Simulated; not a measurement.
# AsNH4, PBE: a self-consistent calculation at fixed positions

Program: an electronic-structure code (development build), plane waves with its own PAW datasets. The system is an isolated atom, molecule or cluster in a periodic box.

## Input

Lengths are in Å, energies in eV and positions fractional. Keys for the starting density, mixing and convergence are left out.

```yaml
crystal:
  lattice:
    - [13.821696, 0.0, 0.0]
    - [0.0, 14.10136, 0.0]
    - [0.0, 0.0, 14.671944]
  atoms:
    - { symbol: As, position: [0.430217066, 0.493243061, 0.454218537] }
    - { symbol: "N", position: [0.496394595, 0.486990815, 0.566517303] }
    - { symbol: H, position: [0.479551444, 0.578315152, 0.420098027] }
    - { symbol: H, position: [0.49215541, 0.422062834, 0.405285738] }
    - { symbol: H, position: [0.481684276, 0.421684848, 0.594714262] }
    - { symbol: H, position: [0.569782934, 0.485066061, 0.551601025] }
kpoints:
  mp_grid: { grid: [1, 1, 1], shift: [0.0, 0.0, 0.0] }
magnetization:
  spin_polarized: false
scf:
  occupations: { method: fermi_dirac }
  lower_state_search: "off"
hamiltonian:
  pseudopotentials: { kind: paw }
  xc: pbe
basis:
  ecutwfc: 420
```

## Result

- Free energy: -5303.4174 eV per cell, -883.9029 eV per atom (its zero depends on the PAW datasets)
- Energy extrapolated to zero smearing: -5303.4174 eV per cell
- Valence electrons: 24
- k-points at the start of the run: 1
- Spin: not polarised

Electrons near each atom are the smooth valence density's integral over a sphere (radii in Å: As 1.40, N 1.02, H 0.66). The spheres may overlap, only waves up to 11 Å⁻¹ are summed, and the values aren't ionic charges.

| Atom | Electrons |
|---|---|
| As 1 | 14.62 |
| N 2 | 5.27 |
| H 3 | 0.74 |
| H 4 | 0.72 |
| H 5 | 0.94 |
| H 6 | 0.93 |

Long-wave Fourier components of the smooth valence density, as its integral over the cell times exp(-iG·r), in electrons:

| h k l | d, Å | Re | Im |
|---|---|---|---|
| 0 0 1 | 14.672 | -22.0 | -2.30 |
| 0 1 0 | 14.101 | -23.1 | -1.50 |
| 1 0 0 | 13.822 | -22.0 | -6.27 |
| 0 1 1 | 10.167 | 21.4 | 3.51 |
| 0 1 -1 | 10.167 | 21.1 | -0.86 |
| 1 0 1 | 10.061 | 18.3 | 7.74 |
| 1 0 -1 | 10.061 | 21.9 | 3.99 |
| 1 1 0 | 9.871 | 20.9 | 7.50 |
| 1 -1 0 | 9.871 | 21.4 | 4.71 |
| 1 1 1 | 8.190 | -17.5 | -8.67 |
| 1 1 -1 | 8.190 | -20.8 | -5.23 |
| 1 -1 1 | 8.190 | -17.7 | -6.31 |
| 1 -1 -1 | 8.190 | -21.5 | -2.67 |
| 0 0 2 | 7.336 | 16.6 | 4.29 |

This state isn't known to be the ground state.
